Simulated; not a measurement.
# F4Cu2Mg2, r2SCANh: a self-consistent calculation at fixed positions

Program: an electronic-structure code (development build), plane waves with its own PAW datasets. The cell is a known structure type with other elements put in, at an estimated volume. It was generated, and needn't be a real material.

## Input

Lengths are in Å, energies in eV and positions fractional. Keys for the starting density, mixing and convergence are left out.

```yaml
crystal:
  lattice:
    - [0.0, 4.889108, 0.0]
    - [4.889108, 0.0, 0.0]
    - [2.444554, 2.444554, -4.828567]
  atoms:
    - { symbol: F, position: [0.375, 0.375, 0.75] }
    - { symbol: F, position: [0.625, 0.125, 0.25] }
    - { symbol: F, position: [0.875, 0.875, 0.75] }
    - { symbol: F, position: [0.125, 0.625, 0.25] }
    - { symbol: Cu, position: [0.0, 0.0, 0.0] }
    - { symbol: Cu, position: [0.75, 0.25, 0.5] }
    - { symbol: Mg, position: [0.5, 0.5, 0.0] }
    - { symbol: Mg, position: [0.25, 0.75, 0.5] }
kpoints:
  mp_grid: { grid: [3, 3, 2], shift: [0, 0, 0] }
magnetization:
  spin_polarized: false
scf:
  occupations: { method: gaussian, width: 0.0169 }
hamiltonian:
  pseudopotentials: { kind: paw }
  xc: r2scanh
basis:
  ecutwfc: 500
```

## Result

The hybrid ran on the mesh above. Its free energy and density were then corrected to a 4×4×4 mesh, by adding the change that an r2SCAN run showed between the two meshes.

- Free energy: -20354.0535 eV per cell, -2544.2567 eV per atom (its zero depends on the PAW datasets)
- Valence electrons: 86
- k-points at the start of the run: 8
- Spin: not polarised

Electrons near each atom are the smooth valence density's integral over a sphere (radii in Å: F 0.96, Cu 1.40, Mg 1.40). The spheres may overlap, only waves up to 11 Å⁻¹ are summed, and the values aren't ionic charges.

| Atom | Electrons |
|---|---|
| F 1 | 6.76 |
| F 2 | 6.76 |
| F 3 | 6.76 |
| F 4 | 6.76 |
| Cu 5 | 18.39 |
| Cu 6 | 18.39 |
| Mg 7 | 8.97 |
| Mg 8 | 8.97 |

Long-wave Fourier components of the smooth valence density, as its integral over the cell times exp(-iG·r), in electrons:

| h k l | d, Å | Re | Im |
|---|---|---|---|
| 0 1 0 | 4.362 | 8.55 | -8.55 |
| 0 1 1 | 4.362 | 8.54 | 8.55 |
| 1 0 0 | 4.362 | 8.55 | 8.55 |
| 1 0 1 | 4.362 | 8.55 | -8.54 |
| 1 1 0 | 2.811 | 42.1 | 21.1 |
| 1 1 2 | 2.811 | 42.1 | -21.1 |
| 1 -1 1 | 2.811 | 42.1 | 21.1 |
| 1 -1 -1 | 2.811 | 42.1 | -21.1 |
| 0 1 2 | 2.689 | 7.20 | -7.20 |
| 0 1 -1 | 2.689 | 7.20 | 7.20 |
| 1 0 2 | 2.689 | 7.20 | 7.20 |
| 1 0 -1 | 2.689 | 7.20 | -7.20 |
| 0 2 1 | 2.445 | 20.0 | 0.00 |
| 2 0 1 | 2.445 | 20.0 | 0.00 |

This state isn't known to be the ground state.
